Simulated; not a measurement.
# Pt2Si, HSE06: a self-consistent calculation at fixed positions

Program: an electronic-structure code (development build), plane waves with its own PAW datasets. The cell is strained, with displaced atoms. It was generated, and needn't be a real material.

## Input

Lengths are in Å, energies in eV and positions fractional. Keys for the starting density, mixing and convergence are left out.

```yaml
crystal:
  lattice:
    - [0.037459, 4.026245, 0.023894]
    - [3.905119, 0.037459, -0.027819]
    - [1.992298, 2.013808, -2.916966]
  atoms:
    - { symbol: Pt, position: [0.765443, 0.241222, 0.508866] }
    - { symbol: Pt, position: [0.197514, 0.747687, 0.546413] }
    - { symbol: Si, position: [0.990442, 0.008644, 0.972255] }
kpoints:
  mp_grid: { grid: [3, 4, 4], shift: [0, 0, 0] }
magnetization:
  spin_polarized: false
scf:
  occupations: { method: fermi_dirac }
hamiltonian:
  pseudopotentials: { kind: paw }
  xc: hse06
basis:
  ecutwfc: 420
```

## Result

The hybrid ran on the mesh above. Its free energy and density were then corrected to a 5×6×6 mesh, by adding the change that a PBE run showed between the two meshes.

- Free energy: -25688.4946 eV per cell, -8562.8315 eV per atom (its zero depends on the PAW datasets)
- Valence electrons: 40
- k-points at the start of the run: 26
- Spin: not polarised

Electrons near each atom are the smooth valence density's integral over a sphere (radii in Å: Pt 1.40, Si 1.40). The spheres may overlap, only waves up to 11 Å⁻¹ are summed, and the values aren't ionic charges.

| Atom | Electrons |
|---|---|
| Pt 1 | 17.33 |
| Pt 2 | 17.35 |
| Si 3 | 4.34 |

Long-wave Fourier components of the smooth valence density, as the integral over the cell of the density times exp(-iG·r), in electrons:

| h k l | d, Å | Re | Im |
|---|---|---|---|
| 1 0 0 | 3.332 | 6.36 | 0.67 |
| 1 0 1 | 3.293 | -1.01 | 0.45 |
| 0 1 1 | 3.266 | -1.96 | 0.62 |
| 0 1 0 | 3.222 | 1.69 | -0.05 |
| 0 0 1 | 2.915 | -19.7 | 3.87 |
| 1 1 1 | 2.830 | -19.6 | 0.68 |
| 1 -1 0 | 2.776 | -18.6 | -1.49 |
| 1 1 2 | 2.032 | 12.8 | -2.53 |
| 1 -1 -1 | 2.029 | 11.9 | 3.08 |
| 1 1 0 | 2.028 | 12.7 | 1.92 |
| 2 0 1 | 2.013 | 12.3 | 0.74 |
| 1 -1 1 | 1.992 | 12.5 | -1.15 |
| 0 2 1 | 1.952 | 11.9 | -1.25 |
| 1 0 -1 | 1.758 | -3.29 | -0.98 |

This state isn't known to be the ground state.
